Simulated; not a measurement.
# Sr3Be2O8, r2SCAN: a self-consistent calculation at fixed positions

Program: an electronic-structure code (development build), plane waves with its own PAW datasets. The cell is a known structure type with other elements put in, at an estimated volume, with no exact symmetry. It was generated, and needn't be a real material.

## Input

Lengths are in Å, energies in eV and positions fractional. Keys for the starting density, mixing and convergence are left out.

```yaml
crystal:
  lattice:
    - [2.79041416, 4.79647564, -0.07981005]
    - [-2.73775181, 4.766072, -0.04086816]
    - [-0.06474474, -3.27194997, 6.74455301]
  atoms:
    - { symbol: Sr, position: [0.016281, 0.986478, 0.017953] }
    - { symbol: Sr, position: [0.209068, 0.233493, 0.604382] }
    - { symbol: Sr, position: [0.800161, 0.806886, 0.38585] }
    - { symbol: Be, position: [0.376447, 0.393428, 0.204473] }
    - { symbol: Be, position: [0.596816, 0.589076, 0.785535] }
    - { symbol: O, position: [0.310849, 0.335819, 0.977831] }
    - { symbol: O, position: [0.691548, 0.663121, 0.012398] }
    - { symbol: O, position: [0.758086, 0.199661, 0.668346] }
    - { symbol: O, position: [0.736702, 0.733095, 0.700761] }
    - { symbol: O, position: [0.243037, 0.74014, 0.693864] }
    - { symbol: O, position: [0.267638, 0.762348, 0.326848] }
    - { symbol: O, position: [0.7872, 0.248249, 0.317081] }
    - { symbol: O, position: [0.244521, 0.3204, 0.339175] }
kpoints:
  mp_grid: { grid: [4, 4, 3], shift: [0.0, 0.0, 0.5] }
magnetization:
  spin_polarized: false
scf:
  occupations: { method: fermi_dirac, width: 0.1131 }
  lower_state_search: "off"
hamiltonian:
  pseudopotentials: { kind: paw }
  xc: r2scan
basis:
  ecutwfc: 500
```

## Result

- Free energy: -15401.3904 eV per cell, -1184.7223 eV per atom (its zero depends on the PAW datasets)
- Energy extrapolated to zero smearing: -15400.9822 eV per cell
- Valence electrons: 82
- k-points at the start of the run: 26
- Spin: not polarised

Electrons near each atom are the smooth valence density's integral over a sphere (radii in Å: Sr 1.40, Be 1.31, O 0.95). The spheres may overlap, only waves up to 11 Å⁻¹ are summed, and the values aren't ionic charges.

| Atom | Electrons |
|---|---|
| Sr 1 | 7.97 |
| Sr 2 | 8.11 |
| Sr 3 | 8.09 |
| Be 4 | 3.69 |
| Be 5 | 4.01 |
| O 6 | 5.56 |
| O 7 | 5.56 |
| O 8 | 5.47 |
| O 9 | 5.48 |
| O 10 | 5.51 |
| O 11 | 5.49 |
| O 12 | 5.48 |
| O 13 | 5.57 |

Long-wave Fourier components of the smooth valence density, as its integral over the cell times exp(-iG·r), in electrons:

| h k l | d, Å | Re | Im |
|---|---|---|---|
| 0 0 1 | 6.702 | -7.05 | -0.24 |
| 1 1 -1 | 4.677 | 0.33 | -0.23 |
| 1 0 0 | 4.650 | 5.97 | -1.07 |
| 0 1 0 | 4.634 | 1.45 | 0.78 |
| 1 0 -1 | 4.380 | 0.24 | 2.49 |
| 0 1 -1 | 4.305 | 0.61 | 2.29 |
| 1 1 0 | 4.275 | -0.07 | 2.62 |
| 1 1 -2 | 3.508 | -3.30 | 1.65 |
| 0 1 1 | 3.457 | -3.58 | 2.32 |
| 1 0 1 | 3.432 | -2.86 | -1.30 |
| 0 0 2 | 3.351 | -2.52 | 1.36 |
| 1 0 -2 | 3.123 | 1.76 | -1.28 |
| 0 1 -2 | 3.074 | 3.94 | -0.51 |
| 1 1 1 | 3.040 | 3.89 | -3.05 |

This state isn't known to be the ground state.
